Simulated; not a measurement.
# Br6Cr2Rb2, PBE: a self-consistent calculation at fixed positions

Program: an electronic-structure code (development build), plane waves with its own PAW datasets. The cell is a known structure type with other elements put in, at an estimated volume. It was generated, and needn't be a real material.

## Input

Lengths are in Å, energies in eV and positions fractional. Keys for the starting density, mixing and convergence are left out.

```yaml
crystal:
  lattice:
    - [3.844792, 6.659374, 0.0]
    - [-3.844792, 6.659374, 0.0]
    - [0.0, 0.0, 6.593098]
  atoms:
    - { symbol: Br, position: [0.1614, 0.6772, 0.2715] }
    - { symbol: Br, position: [0.3228, 0.8386, 0.7715] }
    - { symbol: Br, position: [0.1614, 0.1614, 0.2715] }
    - { symbol: Br, position: [0.8386, 0.3228, 0.7715] }
    - { symbol: Br, position: [0.6772, 0.1614, 0.2715] }
    - { symbol: Br, position: [0.8386, 0.8386, 0.7715] }
    - { symbol: Cr, position: [0.0, 0.0, 0.9954] }
    - { symbol: Cr, position: [0.0, 0.0, 0.4954] }
    - { symbol: Rb, position: [0.3333, 0.3334, 0.75] }
    - { symbol: Rb, position: [0.6666, 0.6667, 0.25] }
kpoints:
  mp_grid: { grid: [3, 3, 3], shift: [0.0, 0.0, 0.0] }
magnetization:
  spin_polarized: false
scf:
  occupations: { method: gaussian, width: 0.0227 }
  lower_state_search: "off"
hamiltonian:
  pseudopotentials: { kind: paw }
  xc: pbe
basis:
  ecutwfc: 420
```

## Result

- Free energy: -29996.2079 eV per cell, -2999.6208 eV per atom (its zero depends on the PAW datasets)
- Energy extrapolated to zero smearing: -29996.2052 eV per cell
- Valence electrons: 88
- k-points at the start of the run: 10
- Spin: not polarised

Electrons near each atom are the smooth valence density's integral over a sphere (radii in Å: Br 1.40, Cr 1.40, Rb 1.40). The spheres may overlap, only waves up to 11 Å⁻¹ are summed, and the values aren't ionic charges.

| Atom | Electrons |
|---|---|
| Br 1 | 6.06 |
| Br 2 | 6.06 |
| Br 3 | 6.06 |
| Br 4 | 6.06 |
| Br 5 | 6.06 |
| Br 6 | 6.06 |
| Cr 7 | 12.91 |
| Cr 8 | 12.91 |
| Rb 9 | 7.42 |
| Rb 10 | 7.42 |

Long-wave Fourier components of the smooth valence density, as the integral over the cell of the density times exp(-iG·r), in electrons:

| h k l | d, Å | Re | Im |
|---|---|---|---|
| 0 1 0 | 6.659 | 25.3 | 0.00 |
| 1 0 0 | 6.659 | 25.3 | 0.00 |
| 1 1 0 | 6.659 | 25.3 | 0.00 |
| 0 1 1 | 4.685 | 2.92 | 1.08 |
| 0 1 -1 | 4.685 | -2.92 | 1.09 |
| 1 0 1 | 4.685 | 2.92 | 1.09 |
| 1 0 -1 | 4.685 | -2.92 | 1.08 |
| 1 1 1 | 4.685 | -2.92 | -1.08 |
| 1 1 -1 | 4.685 | 2.92 | -1.08 |
| 1 -1 0 | 3.845 | 23.8 | 0.01 |
| 1 2 0 | 3.845 | 23.8 | 0.00 |
| 2 1 0 | 3.845 | 23.8 | 0.00 |
| 0 2 0 | 3.330 | 5.00 | 0.00 |
| 2 0 0 | 3.330 | 5.00 | 0.00 |

This state isn't known to be the ground state. Spin polarisation was switched off, and a magnetic state may lie much lower.
